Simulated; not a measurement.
# Ca2Cu2Hf2S5, PBE: a self-consistent calculation at fixed positions

Program: an electronic-structure code (development build), plane waves with its own PAW datasets. The cell is a crystal's, with a point defect. It was generated, and needn't be a real material.

## Input

Lengths are in Å, energies in eV and positions fractional. Keys for the starting density, mixing and convergence are left out.

```yaml
crystal:
  lattice:
    - [3.578147, 0.001994, -0.026012]
    - [1.785316, -6.826246, 0.051899]
    - [0.068344, 0.090481, -9.53317]
  atoms:
    - { symbol: Ca, position: [0.782848, 0.506584, 0.762086] }
    - { symbol: Ca, position: [0.229371, 0.482638, 0.241115] }
    - { symbol: Cu, position: [0.497545, 0.05105, 0.738579] }
    - { symbol: Cu, position: [0.487251, 0.938396, 0.231107] }
    - { symbol: Hf, position: [0.984043, 0.012551, 0.98204] }
    - { symbol: Hf, position: [0.014066, 0.989407, 0.4731] }
    - { symbol: S, position: [0.052105, 0.872126, 0.754313] }
    - { symbol: S, position: [0.95756, 0.117646, 0.243632] }
    - { symbol: S, position: [0.627721, 0.75671, 0.45718] }
    - { symbol: S, position: [0.657929, 0.756767, 0.068389] }
    - { symbol: S, position: [0.399636, 0.225425, 0.532206] }
kpoints:
  mp_grid: { grid: [5, 3, 2], shift: [0.0, 0.0, 0.5] }
magnetization:
  spin_polarized: false
scf:
  occupations: { method: fermi_dirac }
  lower_state_search: "off"
hamiltonian:
  pseudopotentials: { kind: paw }
  xc: pbe
basis:
  ecutwfc: 420
```

## Result

- Free energy: -52846.2855 eV per cell, -4804.2078 eV per atom (its zero depends on the PAW datasets)
- Energy extrapolated to zero smearing: -52846.1832 eV per cell
- Valence electrons: 140
- k-points at the start of the run: 15
- Spin: not polarised

Electrons near each atom are the smooth valence density's integral over a sphere (radii in Å: Ca 1.40, Cu 1.40, Hf 1.40, S 1.32). The spheres may overlap, only waves up to 11 Å⁻¹ are summed, and the values aren't ionic charges.

| Atom | Electrons |
|---|---|
| Ca 1 | 8.30 |
| Ca 2 | 8.33 |
| Cu 3 | 19.01 |
| Cu 4 | 19.56 |
| Hf 5 | 23.99 |
| Hf 6 | 24.37 |
| S 7 | 5.76 |
| S 8 | 5.88 |
| S 9 | 5.57 |
| S 10 | 5.70 |
| S 11 | 5.53 |

Long-wave Fourier components of the smooth valence density, as its integral over the cell times exp(-iG·r), in electrons:

| h k l | d, Å | Re | Im |
|---|---|---|---|
| 0 0 1 | 9.531 | -3.06 | -3.92 |
| 0 1 0 | 6.826 | 72.4 | 5.61 |
| 0 1 -1 | 5.600 | -9.58 | 3.15 |
| 0 1 1 | 5.500 | 8.24 | 1.19 |
| 0 0 2 | 4.766 | -4.31 | 3.17 |
| 0 1 -2 | 3.943 | 17.9 | -3.59 |
| 0 1 2 | 3.873 | 17.1 | 6.26 |
| 1 0 0 | 3.462 | 8.33 | 1.56 |
| 1 1 0 | 3.460 | 4.40 | -3.72 |
| 0 2 0 | 3.413 | 63.0 | 1.48 |
| 1 0 1 | 3.274 | -6.73 | 5.24 |
| 1 1 1 | 3.262 | -3.06 | -2.78 |
| 1 1 -1 | 3.243 | 5.73 | -1.10 |
| 1 0 -1 | 3.234 | 11.8 | 5.33 |

This state isn't known to be the ground state.
